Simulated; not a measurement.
# F6KYCs2, r2SCAN: a self-consistent calculation at fixed positions

Program: an electronic-structure code (development build), plane waves with its own PAW datasets. The cell is strained, with displaced atoms. It was generated, and needn't be a real material.

## Input

Lengths are in Å, energies in eV and positions fractional. Keys for the starting density, mixing and convergence are left out.

```yaml
crystal:
  lattice:
    - [-0.015881, 4.919997, 4.877691]
    - [4.718221, 0.032096, 4.829714]
    - [4.756384, 4.910183, -0.006066]
  atoms:
    - { symbol: F, position: [0.773696, 0.226879, 0.224706] }
    - { symbol: F, position: [0.225445, 0.777507, 0.226217] }
    - { symbol: F, position: [0.230726, 0.777768, 0.769019] }
    - { symbol: F, position: [0.77045, 0.225888, 0.777307] }
    - { symbol: F, position: [0.225594, 0.22847, 0.768576] }
    - { symbol: F, position: [0.783099, 0.771041, 0.223727] }
    - { symbol: K, position: [0.500996, 0.503015, 0.497185] }
    - { symbol: "Y", position: [0.995204, 0.002054, 0.998144] }
    - { symbol: Cs, position: [0.251865, 0.245901, 0.254866] }
    - { symbol: Cs, position: [0.750902, 0.75824, 0.749989] }
kpoints:
  mp_grid: { grid: [3, 3, 3], shift: [0.0, 0.5, 0.5] }
magnetization:
  spin_polarized: false
scf:
  occupations: { method: fermi_dirac }
  lower_state_search: "off"
hamiltonian:
  pseudopotentials: { kind: paw }
  xc: r2scan
basis:
  ecutwfc: 500
```

## Result

- Free energy: -21651.0306 eV per cell, -2165.1031 eV per atom (its zero depends on the PAW datasets)
- Energy extrapolated to zero smearing: -21651.0306 eV per cell
- Valence electrons: 80
- k-points at the start of the run: 14
- Spin: not polarised

Electrons near each atom are the smooth valence density's integral over a sphere (radii in Å: F 0.96, K 1.40, Y 1.40, Cs 1.40). The spheres may overlap, only waves up to 11 Å⁻¹ are summed, and the values aren't ionic charges.

| Atom | Electrons |
|---|---|
| F 1 | 6.74 |
| F 2 | 6.72 |
| F 3 | 6.74 |
| F 4 | 6.73 |
| F 5 | 6.72 |
| F 6 | 6.74 |
| K 7 | 7.86 |
| Y 8 | 9.04 |
| Cs 9 | 6.67 |
| Cs 10 | 6.67 |

Long-wave Fourier components of the smooth valence density, as its integral over the cell times exp(-iG·r), in electrons:

| h k l | d, Å | Re | Im |
|---|---|---|---|
| 1 0 0 | 5.608 | 7.06 | 0.20 |
| 0 0 1 | 5.594 | 6.68 | 0.03 |
| 1 1 1 | 5.583 | 7.10 | 0.23 |
| 0 1 0 | 5.534 | 7.53 | -0.03 |
| 1 0 1 | 4.899 | 17.1 | 0.68 |
| 1 1 0 | 4.856 | 17.1 | 0.18 |
| 0 1 1 | 4.745 | 17.0 | 0.28 |
| 2 1 1 | 3.464 | 8.67 | -0.07 |
| 0 1 -1 | 3.434 | 8.39 | -0.49 |
| 1 1 2 | 3.416 | 8.32 | 0.28 |
| 1 0 -1 | 3.413 | 8.32 | 1.28 |
| 1 -1 0 | 3.400 | 8.22 | -0.26 |
| 1 2 1 | 3.375 | 8.22 | -0.39 |
| 2 1 2 | 2.951 | -0.36 | 0.37 |

This state isn't known to be the ground state.
